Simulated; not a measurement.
# Nb3Mn3Sn3, a composed functional: a self-consistent calculation at fixed positions

Program: an electronic-structure code (development build), plane waves with its own PAW datasets. The cell is a known structure type with other elements put in, at an estimated volume. It was generated, and needn't be a real material.

## Input

Lengths are in Å, energies in eV and positions fractional. Keys for the starting density, mixing and convergence are left out.

```yaml
crystal:
  lattice:
    - [6.793629, 0.0, 0.0]
    - [-3.396814, 5.883456, 0.0]
    - [0.0, 0.0, 3.76212]
  atoms:
    - { symbol: Nb, position: [0.589, 0.0, 0.5] }
    - { symbol: Nb, position: [0.411, 0.411, 0.5] }
    - { symbol: Nb, position: [0.0, 0.589, 0.5] }
    - { symbol: Mn, position: [0.242, 0.0, 0.0] }
    - { symbol: Mn, position: [0.758, 0.758, 0.0] }
    - { symbol: Mn, position: [0.0, 0.242, 0.0] }
    - { symbol: Sn, position: [0.3333, 0.6667, 0.0] }
    - { symbol: Sn, position: [0.6667, 0.3333, 0.0] }
    - { symbol: Sn, position: [0.0, 0.0, 0.5] }
kpoints:
  mp_grid: { grid: [3, 3, 5], shift: [0.0, 0.0, 0.0] }
magnetization:
  spin_polarized: false
scf:
  occupations: { method: fermi_dirac }
  lower_state_search: "off"
hamiltonian:
  pseudopotentials: { kind: paw }
  xc: { exchange: pbe, correlation: pbe }
basis:
  ecutwfc: 420
```

## Result

- Free energy: -43423.9129 eV per cell, -4824.8792 eV per atom (its zero depends on the PAW datasets)
- Energy extrapolated to zero smearing: -43423.7593 eV per cell
- Valence electrons: 126
- k-points at the start of the run: 12
- Spin: not polarised

Electrons near each atom are the smooth valence density's integral over a sphere (radii in Å: Nb 1.40, Mn 1.40, Sn 1.40). The spheres may overlap, only waves up to 11 Å⁻¹ are summed, and the values aren't ionic charges.

| Atom | Electrons |
|---|---|
| Nb 1 | 11.29 |
| Nb 2 | 11.29 |
| Nb 3 | 11.29 |
| Mn 4 | 14.72 |
| Mn 5 | 14.72 |
| Mn 6 | 14.72 |
| Sn 7 | 12.79 |
| Sn 8 | 12.79 |
| Sn 9 | 12.96 |

Long-wave Fourier components of the smooth valence density, as its integral over the cell times exp(-iG·r), in electrons:

| h k l | d, Å | Re | Im |
|---|---|---|---|
| 1 0 0 | 5.883 | 7.41 | 0.00 |
| 0 1 0 | 5.883 | 7.41 | 0.00 |
| 1 -1 0 | 5.883 | 7.40 | 0.00 |
| 0 0 1 | 3.762 | 19.9 | 0.00 |
| 1 1 0 | 3.397 | 7.38 | -6.24 |
| 2 -1 0 | 3.397 | 7.38 | 6.24 |
| 1 -2 0 | 3.397 | 7.38 | -6.24 |
| 0 1 1 | 3.170 | -0.23 | 0.00 |
| 0 1 -1 | 3.170 | -0.23 | 0.00 |
| 1 0 1 | 3.170 | -0.23 | 0.00 |
| 1 0 -1 | 3.170 | -0.23 | 0.00 |
| 1 -1 1 | 3.170 | -0.24 | 0.00 |
| 1 -1 -1 | 3.170 | -0.24 | 0.00 |
| 2 0 0 | 2.942 | 2.12 | 0.00 |

This state isn't known to be the ground state.
